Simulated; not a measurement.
# SbHgN3O6, LDA with spin-orbit coupling: a self-consistent calculation at fixed positions

Program: an electronic-structure code (development build), plane waves with its own PAW datasets. The cell is a known structure type with other elements put in, at an estimated volume. It was generated, and needn't be a real material.

## Input

Lengths are in Å, energies in eV and positions fractional. Keys for the starting density, mixing and convergence are left out.

```yaml
crystal:
  lattice:
    - [5.446481, 0.0, 0.0]
    - [0.0, 5.446481, 0.0]
    - [0.0, 0.0, 5.446481]
  atoms:
    - { symbol: Sb, position: [0.0, 0.0, 0.0] }
    - { symbol: Hg, position: [0.5, 0.5, 0.5] }
    - { symbol: "N", position: [0.0, 0.5, 0.5] }
    - { symbol: "N", position: [0.5, 0.0, 0.5] }
    - { symbol: "N", position: [0.5, 0.5, 0.0] }
    - { symbol: O, position: [0.0, 0.24, 0.5] }
    - { symbol: O, position: [0.0, 0.76, 0.5] }
    - { symbol: O, position: [0.5, 0.0, 0.24] }
    - { symbol: O, position: [0.5, 0.0, 0.76] }
    - { symbol: O, position: [0.24, 0.5, 0.0] }
    - { symbol: O, position: [0.76, 0.5, 0.0] }
kpoints:
  mp_grid: { grid: [4, 4, 4], shift: [0.0, 0.0, 0.0] }
magnetization:
  noncollinear: true
  spin_orbit: true
scf:
  occupations: { method: methfessel_paxton, width: 0.0343 }
hamiltonian:
  pseudopotentials: { kind: paw_fr }
  xc: lda
basis:
  ecutwfc: 420
```

## Result

- Free energy: -24324.1677 eV per cell, -2211.2880 eV per atom (its zero depends on the PAW datasets)
- Energy extrapolated to zero smearing: -24324.1677 eV per cell
- Valence electrons: 86
- k-points at the start of the run: 11
- Spin: spinor wavefunctions, with every site's spin moment under 0.01 μB

Electrons near each atom are the smooth valence density's integral over a sphere (radii in Å: Sb 1.40, Hg 1.40, N 1.02, O 0.95). The spheres may overlap, only waves up to 11 Å⁻¹ are summed, and the values aren't ionic charges.

| Atom | Electrons |
|---|---|
| Sb 1 | 12.62 |
| Hg 2 | 18.46 |
| N 3 | 4.99 |
| N 4 | 4.99 |
| N 5 | 4.99 |
| O 6 | 5.48 |
| O 7 | 5.48 |
| O 8 | 5.48 |
| O 9 | 5.48 |
| O 10 | 5.48 |
| O 11 | 5.48 |

Long-wave Fourier components of the smooth valence density, as its integral over the cell times exp(-iG·r), in electrons:

| h k l | d, Å | Re | Im |
|---|---|---|---|
| 0 0 1 | 5.447 | -8.42 | 0.00 |
| 0 1 0 | 5.447 | -8.42 | 0.00 |
| 1 0 0 | 5.447 | -8.42 | 0.00 |
| 0 1 1 | 3.851 | 11.8 | 0.00 |
| 0 1 -1 | 3.851 | 11.8 | 0.00 |
| 1 0 1 | 3.851 | 11.8 | 0.00 |
| 1 0 -1 | 3.851 | 11.8 | 0.00 |
| 1 1 0 | 3.851 | 11.8 | 0.00 |
| 1 -1 0 | 3.851 | 11.8 | 0.00 |
| 1 1 1 | 3.144 | 3.99 | 0.00 |
| 1 1 -1 | 3.144 | 3.99 | 0.00 |
| 1 -1 1 | 3.144 | 3.99 | 0.00 |
| 1 -1 -1 | 3.144 | 3.99 | 0.00 |
| 0 0 2 | 2.723 | 35.8 | 0.00 |

A later search on this cell and these settings reached a lower state, so the state above isn't the ground state.
